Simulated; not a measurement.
# SnRb2Pb6, r2SCAN: a self-consistent calculation at fixed positions

Program: an electronic-structure code (development build), plane waves with its own PAW datasets. The cell is a known structure type with other elements put in, then strained and with its atoms displaced. It was generated, and needn't be a real material.

## Input

Lengths are in Å, energies in eV and positions fractional. Keys for the starting density, mixing and convergence are left out.

```yaml
crystal:
  lattice:
    - [-0.041402, 4.960062, 4.973808]
    - [4.951379, -0.073413, 5.005819]
    - [4.916498, 4.957193, -0.038533]
  atoms:
    - { symbol: Sn, position: [0.490555, 0.482973, 0.492844] }
    - { symbol: Rb, position: [0.751193, 0.753514, 0.760966] }
    - { symbol: Rb, position: [0.233579, 0.275459, 0.221096] }
    - { symbol: Pb, position: [0.27419, 0.723506, 0.748978] }
    - { symbol: Pb, position: [0.740198, 0.23519, 0.724446] }
    - { symbol: Pb, position: [0.739597, 0.26031, 0.247078] }
    - { symbol: Pb, position: [0.238511, 0.752272, 0.275461] }
    - { symbol: Pb, position: [0.755032, 0.712291, 0.276042] }
    - { symbol: Pb, position: [0.255161, 0.27574, 0.738181] }
kpoints:
  mp_grid: { grid: [3, 3, 3], shift: [0.0, 0.0, 0.0] }
magnetization:
  spin_polarized: false
scf:
  occupations: { method: gaussian, width: 0.114 }
  lower_state_search: "off"
hamiltonian:
  pseudopotentials: { kind: paw }
  xc: r2scan
basis:
  ecutwfc: 500
```

## Result

- Free energy: -84106.6694 eV per cell, -9345.1855 eV per atom (its zero depends on the PAW datasets)
- Energy extrapolated to zero smearing: -84106.6585 eV per cell
- Valence electrons: 116
- k-points at the start of the run: 14
- Spin: not polarised

Electrons near each atom are the smooth valence density's integral over a sphere (radii in Å: Sn 1.40, Rb 1.40, Pb 1.40). The spheres may overlap, only waves up to 11 Å⁻¹ are summed, and the values aren't ionic charges.

| Atom | Electrons |
|---|---|
| Sn 1 | 13.80 |
| Rb 2 | 7.57 |
| Rb 3 | 7.58 |
| Pb 4 | 12.24 |
| Pb 5 | 12.29 |
| Pb 6 | 12.33 |
| Pb 7 | 12.29 |
| Pb 8 | 12.23 |
| Pb 9 | 12.44 |

Long-wave Fourier components of the smooth valence density, as its integral over the cell times exp(-iG·r), in electrons:

| h k l | d, Å | Re | Im |
|---|---|---|---|
| 0 1 0 | 5.811 | -18.6 | -1.42 |
| 1 0 0 | 5.762 | -13.3 | -0.54 |
| 0 0 1 | 5.757 | -16.2 | -0.31 |
| 1 1 1 | 5.699 | -19.6 | -2.91 |
| 1 1 0 | 5.009 | 20.0 | 4.75 |
| 1 0 1 | 4.995 | 20.0 | -3.95 |
| 0 1 1 | 4.954 | 19.3 | 1.43 |
| 0 1 -1 | 3.562 | 2.32 | -2.26 |
| 1 -1 0 | 3.545 | 1.73 | 0.86 |
| 1 0 -1 | 3.525 | 1.66 | 1.95 |
| 1 2 1 | 3.520 | 1.27 | 3.38 |
| 2 1 1 | 3.512 | 1.80 | 0.94 |
| 1 1 2 | 3.491 | 2.26 | -0.76 |
| 1 -1 1 | 3.034 | -12.9 | 1.31 |

This state isn't known to be the ground state.
